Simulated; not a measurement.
# RuO3K, r2SCAN +U: a self-consistent calculation at fixed positions

Program: an electronic-structure code (development build), plane waves with its own PAW datasets. The cell is a known structure type with other elements put in, at an estimated volume. It was generated, and needn't be a real material.

## Input

Lengths are in Å, energies in eV and positions fractional. Keys for the starting density, mixing and convergence are left out.

```yaml
crystal:
  lattice:
    - [3.831868, 0.0, 0.0]
    - [0.0, 3.831868, 0.0]
    - [0.0, 0.0, 3.831868]
  symmetry: { detect: false, time_reversal: true }
  atoms:
    - { symbol: Ru, position: [0.0, 0.0, 0.0], spin: 3.0 }
    - { symbol: O, position: [0.5, 0.0, 0.0] }
    - { symbol: O, position: [0.0, 0.5, 0.0] }
    - { symbol: O, position: [0.0, 0.0, 0.5] }
    - { symbol: K, position: [0.5, 0.5, 0.5] }
kpoints:
  mp_grid: { grid: [5, 5, 5], shift: [0.0, 0.0, 0.0] }
magnetization:
  spin_polarized: true
scf:
  occupations: { method: fermi_dirac, width: 0.012 }
hamiltonian:
  pseudopotentials: { kind: paw }
  xc: r2scan
  hubbard:
    projectors: all-electron-ortho-atomic
    sites: [{ species: Ru, l: d, u_eff: 1.6 }]
basis:
  ecutwfc: 500
```

## Result

- Free energy: -9136.0589 eV per cell, -1827.2118 eV per atom (its zero depends on the PAW datasets)
- Energy extrapolated to zero smearing: -9136.0586 eV per cell
- Valence electrons: 43
- k-points at the start of the run: 63
- Spin: collinear
- Total spin moment of the cell: about 2.8 μB

Electrons near each atom are the smooth valence density's integral over a sphere (radii in Å: Ru 1.40, O 0.95, K 1.40). The spheres may overlap, only waves up to 11 Å⁻¹ are summed, and the values aren't ionic charges. The spin moments are the program's own, from other spheres that don't overlap.

| Atom | Electrons | Spin moment, μB |
|---|---|---|
| Ru 1 | 16.07 | 1.31 |
| O 2 | 5.78 | 0.30 |
| O 3 | 5.78 | 0.30 |
| O 4 | 5.78 | 0.30 |
| K 5 | 7.98 | 0.01 |

Eigenvalues of the Hubbard occupation matrices (spin up; spin down):

- Ru 1 4d: 0.44 0.44 0.97 0.97 0.97; 0.42 0.42 0.46 0.46 0.46

Long-wave Fourier components of the smooth valence density, as its integral over the cell times exp(-iG·r), in electrons:

| h k l | d, Å | Re | Im |
|---|---|---|---|
| 0 0 1 | 3.832 | 10.1 | 0.00 |
| 0 1 0 | 3.832 | 10.1 | 0.00 |
| 1 0 0 | 3.832 | 10.1 | 0.00 |
| 0 1 1 | 2.709 | 8.86 | 0.00 |
| 0 1 -1 | 2.709 | 8.86 | 0.00 |
| 1 0 1 | 2.709 | 8.86 | 0.00 |
| 1 0 -1 | 2.709 | 8.86 | 0.00 |
| 1 1 0 | 2.709 | 8.86 | 0.00 |
| 1 -1 0 | 2.709 | 8.86 | 0.00 |
| 1 1 1 | 2.212 | -7.12 | 0.00 |
| 1 1 -1 | 2.212 | -7.12 | 0.00 |
| 1 -1 1 | 2.212 | -7.12 | 0.00 |
| 1 -1 -1 | 2.212 | -7.12 | 0.00 |
| 0 0 2 | 1.916 | 16.5 | 0.00 |

This state isn't known to be the ground state.
